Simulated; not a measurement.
# PdRe, PBE: a self-consistent calculation at fixed positions

Program: an electronic-structure code (development build), plane waves with its own PAW datasets. The system is an isolated atom, molecule or cluster in a periodic box.

## Input

Lengths are in Å, energies in eV and positions fractional. Keys for the starting density, mixing and convergence are left out.

```yaml
crystal:
  lattice:
    - [11.753695, 0.0, 0.0]
    - [0.0, 11.753695, 0.0]
    - [0.0, 0.0, 11.753695]
  atoms:
    - { symbol: Pd, position: [0.5, 0.5, 0.299105136], spin: 2.0 }
    - { symbol: Re, position: [0.5, 0.5, 0.700894864], spin: 5.0 }
kpoints:
  mp_grid: { grid: [1, 1, 1], shift: [0.0, 0.0, 0.0] }
magnetization:
  spin_polarized: true
scf:
  occupations: { method: fermi_dirac, width: 0.0767 }
hamiltonian:
  pseudopotentials: { kind: paw }
  xc: pbe
basis:
  ecutwfc: 420
```

## Result

- Free energy: -17829.4611 eV per cell, -8914.7305 eV per atom (its zero depends on the PAW datasets)
- Energy extrapolated to zero smearing: -17829.4404 eV per cell
- Valence electrons: 33
- k-points at the start of the run: 1
- Spin: collinear
- Total spin moment of the cell: about 5.0 μB

Electrons near each atom are the smooth valence density's integral over a sphere (radii in Å: Pd 1.40, Re 1.40). The spheres may overlap, only waves up to 11 Å⁻¹ are summed, and the values aren't ionic charges. The spin moments are the program's own, from other spheres that don't overlap.

| Atom | Electrons | Spin moment, μB |
|---|---|---|
| Pd 1 | 16.97 | -0.01 |
| Re 2 | 12.92 | 4.93 |

Long-wave Fourier components of the smooth valence density, as its integral over the cell times exp(-iG·r), in electrons:

| h k l | d, Å | Re | Im |
|---|---|---|---|
| 0 0 1 | 11.754 | -9.66 | -3.01 |
| 0 1 0 | 11.754 | -31.7 | 0.00 |
| 1 0 0 | 11.754 | -31.7 | 0.00 |
| 0 1 1 | 8.311 | 9.30 | 3.14 |
| 0 1 -1 | 8.311 | 9.30 | -3.14 |
| 1 0 1 | 8.311 | 9.30 | 3.14 |
| 1 0 -1 | 8.311 | 9.30 | -3.14 |
| 1 1 0 | 8.311 | 30.6 | 0.00 |
| 1 -1 0 | 8.311 | 30.6 | 0.00 |
| 1 1 1 | 6.786 | -8.96 | -3.24 |
| 1 1 -1 | 6.786 | -8.96 | 3.24 |
| 1 -1 1 | 6.786 | -8.96 | -3.24 |
| 1 -1 -1 | 6.786 | -8.96 | 3.24 |
| 0 0 2 | 5.877 | -23.1 | 2.03 |

This state isn't known to be the ground state.
